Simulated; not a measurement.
# NaPtHf2F11, LDA: a self-consistent calculation at fixed positions

Program: an electronic-structure code (development build), plane waves with its own PAW datasets. The cell is a known structure type with other elements put in, then strained and with its atoms displaced. It was generated, and needn't be a real material.

## Input

Lengths are in Å, energies in eV and positions fractional. Keys for the starting density, mixing and convergence are left out.

```yaml
crystal:
  lattice:
    - [4.60017, 3.490772, -0.002069]
    - [4.562799, -3.440366, 0.002658]
    - [3.465081, 0.023952, -6.859907]
  atoms:
    - { symbol: Na, position: [0.013865, 0.997783, 0.002464] }
    - { symbol: Pt, position: [0.992522, 0.005596, 0.518171] }
    - { symbol: Hf, position: [0.518706, 0.494714, 0.750701] }
    - { symbol: Hf, position: [0.47656, 0.515365, 0.229636] }
    - { symbol: F, position: [0.495499, 0.482629, 0.504046] }
    - { symbol: F, position: [0.328112, 0.689528, 0.000179] }
    - { symbol: F, position: [0.650358, 0.353605, 0.995599] }
    - { symbol: F, position: [0.231573, 0.237612, 0.372497] }
    - { symbol: F, position: [0.764289, 0.757749, 0.643397] }
    - { symbol: F, position: [0.26684, 0.267451, 0.888107] }
    - { symbol: F, position: [0.736113, 0.748424, 0.108406] }
    - { symbol: F, position: [0.229504, 0.810675, 0.696003] }
    - { symbol: F, position: [0.179384, 0.811564, 0.30777] }
    - { symbol: F, position: [0.752999, 0.210201, 0.313623] }
    - { symbol: F, position: [0.795582, 0.222438, 0.699307] }
kpoints:
  mp_grid: { grid: [4, 4, 3], shift: [0.0, 0.5, 0.5] }
magnetization:
  spin_polarized: false
scf:
  occupations: { method: fermi_dirac }
  lower_state_search: "off"
hamiltonian:
  pseudopotentials: { kind: paw }
  xc: lda
basis:
  ecutwfc: 420
```

## Result

- Free energy: -53408.9772 eV per cell, -3560.5985 eV per atom (its zero depends on the PAW datasets)
- Energy extrapolated to zero smearing: -53408.8873 eV per cell
- Valence electrons: 156
- k-points at the start of the run: 24
- Spin: not polarised

Electrons near each atom are the smooth valence density's integral over a sphere (radii in Å: Na 1.40, Pt 1.40, Hf 1.40, F 0.96). The spheres may overlap, only waves up to 11 Å⁻¹ are summed, and the values aren't ionic charges.

| Atom | Electrons |
|---|---|
| Na 1 | 8.44 |
| Pt 2 | 17.26 |
| Hf 3 | 24.47 |
| Hf 4 | 24.19 |
| F 5 | 6.78 |
| F 6 | 6.74 |
| F 7 | 6.75 |
| F 8 | 6.75 |
| F 9 | 6.75 |
| F 10 | 6.72 |
| F 11 | 6.69 |
| F 12 | 6.71 |
| F 13 | 6.70 |
| F 14 | 6.69 |
| F 15 | 6.79 |

Long-wave Fourier components of the smooth valence density, as its integral over the cell times exp(-iG·r), in electrons:

| h k l | d, Å | Re | Im |
|---|---|---|---|
| 0 0 1 | 6.860 | -5.64 | 3.00 |
| 1 0 0 | 5.311 | -28.6 | -0.85 |
| 0 1 0 | 5.264 | -26.2 | 0.56 |
| 1 0 1 | 4.965 | -20.1 | -1.10 |
| 0 1 1 | 4.919 | -11.5 | 3.38 |
| 1 1 1 | 4.522 | -3.64 | 0.18 |
| 1 1 0 | 4.089 | 79.2 | -1.12 |
| 1 0 -1 | 3.706 | -5.86 | -2.02 |
| 0 1 -1 | 3.692 | -12.8 | 3.20 |
| 1 1 2 | 3.524 | -20.9 | -5.92 |
| 1 -1 0 | 3.465 | 59.3 | -2.21 |
| 0 0 2 | 3.430 | -17.5 | -6.35 |
| 1 0 2 | 3.367 | 59.1 | 0.82 |
| 0 1 2 | 3.351 | 61.7 | -0.01 |

This state isn't known to be the ground state.
